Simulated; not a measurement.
# Tm2H2F4, PBE: a self-consistent calculation at fixed positions

Program: an electronic-structure code (development build), plane waves with its own PAW datasets. The cell is a known structure type with other elements put in, at an estimated volume. It was generated, and needn't be a real material.

## Input

Lengths are in Å, energies in eV and positions fractional. Keys for the starting density, mixing and convergence are left out.

```yaml
crystal:
  lattice:
    - [-2.68275467, 2.68275467, 3.22214343]
    - [2.68275467, -2.68275467, 3.22214343]
    - [2.68275467, 2.68275467, -3.22214343]
  atoms:
    - { symbol: Tm, position: [0.25, 0.25, 0.0], spin: 2.0 }
    - { symbol: Tm, position: [0.75, 0.75, 0.0], spin: 2.0 }
    - { symbol: H, position: [0.5, 0.0, 0.5], spin: 0.0 }
    - { symbol: H, position: [0.0, 0.5, 0.5], spin: 0.0 }
    - { symbol: F, position: [0.6408, 0.1408, 0.7816], spin: 0.0 }
    - { symbol: F, position: [0.1408, 0.3592, 0.5], spin: 0.0 }
    - { symbol: F, position: [0.3592, 0.8592, 0.2184], spin: 0.0 }
    - { symbol: F, position: [0.8592, 0.6408, 0.5], spin: 0.0 }
kpoints:
  mp_grid: { grid: [5, 5, 5], shift: [0.0, 0.0, 0.0] }
magnetization:
  spin_polarized: true
scf:
  occupations: { method: fermi_dirac }
hamiltonian:
  pseudopotentials: { kind: paw }
  xc: pbe
basis:
  ecutwfc: 420
```

## Result

- Free energy: -29090.5439 eV per cell, -3636.3180 eV per atom (its zero depends on the PAW datasets)
- Energy extrapolated to zero smearing: -29090.3227 eV per cell
- Valence electrons: 76
- k-points at the start of the run: 63 (the crystal's symmetry wasn't imposed)
- Spin: collinear
- Total spin moment of the cell: about 1.3 μB

Electrons near each atom are the smooth valence density's integral over a sphere (radii in Å: Tm 1.40, H 0.66, F 0.96). The spheres may overlap, only waves up to 11 Å⁻¹ are summed, and the values aren't ionic charges. The spin moments are the program's own, from other spheres that don't overlap.

| Atom | Electrons | Spin moment, μB |
|---|---|---|
| Tm 1 | 21.02 | 0.85 |
| Tm 2 | 21.02 | 0.85 |
| H 3 | 1.15 | 0.00 |
| H 4 | 1.15 | 0.00 |
| F 5 | 6.83 | -0.01 |
| F 6 | 6.83 | -0.01 |
| F 7 | 6.83 | -0.01 |
| F 8 | 6.83 | -0.01 |

Long-wave Fourier components of the smooth valence density, as its integral over the cell times exp(-iG·r), in electrons:

| h k l | d, Å | Re | Im |
|---|---|---|---|
| 0 0 1 | 3.794 | 24.9 | 0.00 |
| 1 -1 0 | 3.794 | 24.9 | 0.00 |
| 1 1 -1 | 3.222 | -9.48 | 0.00 |
| 1 -1 1 | 2.683 | 26.8 | 0.00 |
| 1 -1 -1 | 2.683 | 26.8 | 0.00 |
| 0 2 -1 | 2.456 | -36.4 | 0.00 |
| 1 1 0 | 2.456 | -36.4 | 0.00 |
| 1 1 -2 | 2.456 | -36.4 | 0.00 |
| 2 0 -1 | 2.456 | -36.4 | 0.00 |
| 2 -1 0 | 2.249 | 13.6 | 0.00 |
| 2 -1 -1 | 2.249 | -13.6 | 0.00 |
| 0 1 1 | 2.249 | 13.6 | 0.00 |
| 0 1 -2 | 2.249 | -13.6 | 0.00 |
| 1 0 1 | 2.249 | -13.6 | 0.00 |

This state isn't known to be the ground state. An open f shell has many self-consistent states, and a run often ends in a higher one.
